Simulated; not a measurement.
# Rh4C8Sr4, RPBE: a self-consistent calculation at fixed positions

Program: an electronic-structure code (development build), plane waves with its own PAW datasets. The cell is a known structure type with other elements put in, then strained and with its atoms displaced. It was generated, and needn't be a real material.

## Input

Lengths are in Å, energies in eV and positions fractional. Keys for the starting density, mixing and convergence are left out.

```yaml
crystal:
  lattice:
    - [4.001762, -0.007136, -0.003632]
    - [-0.007136, 3.980627, 0.02485]
    - [-0.014121, 0.096627, 15.506314]
  atoms:
    - { symbol: Rh, position: [0.15089, 0.120026, 0.595596] }
    - { symbol: Rh, position: [0.835309, 0.151163, 0.338035] }
    - { symbol: Rh, position: [0.874649, 0.842458, 0.09515] }
    - { symbol: Rh, position: [0.174016, 0.842213, 0.84812] }
    - { symbol: C, position: [0.128892, 0.212191, 0.463515] }
    - { symbol: C, position: [0.845023, 0.147063, 0.207895] }
    - { symbol: C, position: [0.87117, 0.817164, 0.961692] }
    - { symbol: C, position: [0.157226, 0.834408, 0.709774] }
    - { symbol: C, position: [0.142202, 0.629246, 0.636833] }
    - { symbol: C, position: [0.28726, 0.140586, 0.388084] }
    - { symbol: C, position: [0.845686, 0.351715, 0.134103] }
    - { symbol: C, position: [0.639584, 0.850683, 0.886437] }
    - { symbol: Sr, position: [0.389005, 0.334543, 0.001644] }
    - { symbol: Sr, position: [0.651345, 0.385718, 0.750032] }
    - { symbol: Sr, position: [0.687159, 0.680386, 0.494509] }
    - { symbol: Sr, position: [0.382627, 0.646199, 0.2523] }
kpoints:
  mp_grid: { grid: [5, 5, 2], shift: [0.5, 0.5, 0.5] }
magnetization:
  spin_polarized: false
scf:
  occupations: { method: fermi_dirac, width: 0.0275 }
  lower_state_search: "off"
hamiltonian:
  pseudopotentials: { kind: paw }
  xc: rpbe
basis:
  ecutwfc: 420
```

## Result

- Free energy: -41862.4819 eV per cell, -2616.4051 eV per atom (its zero depends on the PAW datasets)
- Energy extrapolated to zero smearing: -41862.4712 eV per cell
- Valence electrons: 140
- k-points at the start of the run: 25
- Spin: not polarised

Electrons near each atom are the smooth valence density's integral over a sphere (radii in Å: Rh 1.40, C 1.06, Sr 1.40). The spheres may overlap, only waves up to 11 Å⁻¹ are summed, and the values aren't ionic charges.

| Atom | Electrons |
|---|---|
| Rh 1 | 16.62 |
| Rh 2 | 16.63 |
| Rh 3 | 16.63 |
| Rh 4 | 16.60 |
| C 5 | 4.15 |
| C 6 | 4.14 |
| C 7 | 3.94 |
| C 8 | 4.10 |
| C 9 | 4.10 |
| C 10 | 4.16 |
| C 11 | 4.14 |
| C 12 | 4.00 |
| Sr 13 | 8.13 |
| Sr 14 | 8.12 |
| Sr 15 | 8.13 |
| Sr 16 | 8.13 |

Long-wave Fourier components of the smooth valence density, as its integral over the cell times exp(-iG·r), in electrons:

| h k l | d, Å | Re | Im |
|---|---|---|---|
| 0 0 1 | 15.505 | 0.84 | -0.84 |
| 0 0 2 | 7.753 | -0.50 | -0.06 |
| 0 0 3 | 5.168 | 0.83 | 1.48 |
| 1 0 0 | 4.002 | 22.3 | 0.40 |
| 0 1 0 | 3.980 | 22.0 | 3.20 |
| 1 0 -1 | 3.876 | -26.7 | 7.64 |
| 0 0 4 | 3.876 | -16.9 | -22.5 |
| 1 0 1 | 3.873 | 22.8 | 5.27 |
| 0 1 1 | 3.867 | -11.5 | 21.2 |
| 0 1 -1 | 3.844 | 8.20 | 22.1 |
| 0 1 2 | 3.559 | 2.71 | 4.77 |
| 1 0 -2 | 3.559 | 1.89 | 8.52 |
| 1 0 2 | 3.553 | 2.01 | -10.1 |
| 0 1 -2 | 3.523 | 2.41 | -3.20 |

This state isn't known to be the ground state.
